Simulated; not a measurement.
# Au2Ag2Te4, HSE06: a self-consistent calculation at fixed positions

Program: an electronic-structure code (development build), plane waves with its own PAW datasets. The cell is strained, with displaced atoms. It was generated, and needn't be a real material.

## Input

Lengths are in Å, energies in eV and positions fractional. Keys for the starting density, mixing and convergence are left out.

```yaml
crystal:
  lattice:
    - [5.013693, -0.034166, 0.083488]
    - [-0.029465, 4.450458, -0.045016]
    - [0.126253, -0.075795, 7.297184]
  atoms:
    - { symbol: Au, position: [0.990317, 0.018301, 0.994943] }
    - { symbol: Au, position: [0.015997, 0.025392, 0.500775] }
    - { symbol: Ag, position: [0.503787, 0.514352, 0.987767] }
    - { symbol: Ag, position: [0.519989, 0.489746, 0.498532] }
    - { symbol: Te, position: [0.662549, 0.012239, 0.245012] }
    - { symbol: Te, position: [0.390449, 0.019248, 0.737326] }
    - { symbol: Te, position: [0.086938, 0.517115, 0.24855] }
    - { symbol: Te, position: [0.882011, 0.501586, 0.736816] }
kpoints:
  mp_grid: { grid: [2, 3, 2], shift: [0, 0, 0] }
magnetization:
  spin_polarized: false
scf:
  occupations: { method: fermi_dirac, width: 0.0237 }
hamiltonian:
  pseudopotentials: { kind: paw }
  xc: hse06
basis:
  ecutwfc: 420
```

## Result

The hybrid ran on the mesh above. Its free energy and density were then corrected to a 4×4×3 mesh, by adding the change that a PBE run showed between the two meshes.

- Free energy: -69425.7738 eV per cell, -8678.2217 eV per atom (its zero depends on the PAW datasets)
- Valence electrons: 140
- k-points at the start of the run: 8
- Spin: not polarised

Electrons near each atom are the smooth valence density's integral over a sphere (radii in Å: Au 1.40, Ag 1.40, Te 1.40). The spheres may overlap, only waves up to 11 Å⁻¹ are summed, and the values aren't ionic charges.

| Atom | Electrons |
|---|---|
| Au 1 | 18.10 |
| Au 2 | 18.06 |
| Ag 3 | 18.19 |
| Ag 4 | 18.23 |
| Te 5 | 14.32 |
| Te 6 | 14.22 |
| Te 7 | 14.15 |
| Te 8 | 14.24 |

Long-wave Fourier components of the smooth valence density, as its integral over the cell times exp(-iG·r), in electrons:

| h k l | d, Å | Re | Im |
|---|---|---|---|
| 0 0 1 | 7.293 | -1.80 | 1.74 |
| 1 0 0 | 5.011 | 3.02 | 6.58 |
| 0 1 0 | 4.449 | -1.35 | -4.68 |
| 1 0 1 | 4.197 | 3.27 | -3.82 |
| 1 0 -1 | 4.067 | -3.46 | 5.74 |
| 0 1 -1 | 3.833 | -1.09 | 3.54 |
| 0 1 1 | 3.765 | 1.94 | 2.35 |
| 0 0 2 | 3.647 | 12.3 | -1.23 |
| 1 -1 0 | 3.349 | 22.5 | -0.46 |
| 1 1 0 | 3.306 | 23.1 | -3.36 |
| 1 -1 1 | 3.088 | 26.0 | 8.11 |
| 1 1 1 | 3.019 | 26.9 | 1.12 |
| 1 1 -1 | 3.003 | -24.1 | 4.82 |
| 1 -1 -1 | 3.001 | -23.7 | 3.96 |

This state isn't known to be the ground state.
